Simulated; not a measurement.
# Ga6Tb3, a composed functional +U: a self-consistent calculation at fixed positions

Program: an electronic-structure code (development build), plane waves with its own PAW datasets. The cell is a slab in vacuum. It was generated, and needn't be a real material.

## Input

Lengths are in Å, energies in eV and positions fractional. Keys for the starting density, mixing and convergence are left out.

```yaml
crystal:
  lattice:
    - [4.216527, 0.0, 0.0]
    - [-2.263447, -3.691731, 0.0]
    - [0.0, 0.0, 24.928637]
  atoms:
    - { symbol: Ga, position: [0.653803, 0.337058, 0.040459] }
    - { symbol: Ga, position: [0.635619, 0.324493, 0.200385] }
    - { symbol: Ga, position: [0.581968, 0.28121, 0.359447] }
    - { symbol: Ga, position: [0.314394, 0.665882, 0.041173] }
    - { symbol: Ga, position: [0.280583, 0.640707, 0.201412] }
    - { symbol: Ga, position: [0.263575, 0.637266, 0.362005] }
    - { symbol: Tb, position: [0.975257, 0.990696, 0.119623] }
    - { symbol: Tb, position: [0.940193, 0.96171, 0.28032] }
    - { symbol: Tb, position: [0.916607, 0.960767, 0.441691] }
kpoints:
  mp_grid: { grid: [5, 5, 1], shift: [0.0, 0.0, 0.0] }
magnetization:
  spin_polarized: false
scf:
  occupations: { method: fermi_dirac }
hamiltonian:
  pseudopotentials: { kind: paw }
  xc: { exchange: r2scan, correlation: pbesol }
  hubbard:
    projectors: all-electron-ortho-atomic
    sites: [{ species: Tb, l: f, u_eff: 5.0 }]
basis:
  ecutwfc: 500
```

## Result

- Free energy: -52662.5118 eV per cell, -5851.3902 eV per atom (its zero depends on the PAW datasets)
- Energy extrapolated to zero smearing: -52662.4071 eV per cell
- Valence electrons: 135
- k-points at the start of the run: 13
- Spin: not polarised

Electrons near each atom are the smooth valence density's integral over a sphere (radii in Å: Ga 1.40, Tb 1.40). The spheres may overlap, only waves up to 11 Å⁻¹ are summed, and the values aren't ionic charges.

| Atom | Electrons |
|---|---|
| Ga 1 | 12.19 |
| Ga 2 | 12.34 |
| Ga 3 | 12.32 |
| Ga 4 | 12.19 |
| Ga 5 | 12.34 |
| Ga 6 | 12.33 |
| Tb 7 | 16.70 |
| Tb 8 | 16.71 |
| Tb 9 | 16.60 |

Eigenvalues of the Hubbard occupation matrices (for one spin):

- Tb 7 4f: 0.01 0.01 0.01 1.00 1.00 1.00 1.00
- Tb 8 4f: 0.01 0.01 0.01 1.00 1.00 1.00 1.00
- Tb 9 4f: 0.01 0.01 0.06 1.00 1.00 1.00 1.00

Long-wave Fourier components of the smooth valence density, as its integral over the cell times exp(-iG·r), in electrons:

| h k l | d, Å | Re | Im |
|---|---|---|---|
| 0 0 1 | 24.929 | 8.92 | -89.1 |
| 0 0 2 | 12.464 | -5.33 | -1.33 |
| 0 0 3 | 8.309 | 9.98 | -28.8 |
| 0 0 4 | 6.232 | -4.93 | -3.38 |
| 0 0 5 | 4.986 | 15.4 | -15.7 |
| 0 0 6 | 4.155 | 0.04 | -21.6 |
| 1 -1 0 | 3.727 | 8.16 | 1.55 |
| 0 1 0 | 3.692 | 8.71 | 3.74 |
| 1 -1 1 | 3.686 | -10.6 | -8.97 |
| 1 -1 -1 | 3.686 | -11.1 | 3.12 |
| 0 1 1 | 3.652 | -10.5 | -8.35 |
| 0 1 -1 | 3.652 | -14.2 | 4.36 |
| 1 0 0 | 3.595 | 8.33 | 4.87 |
| 1 -1 2 | 3.571 | -1.48 | 3.03 |

This state isn't known to be the ground state.
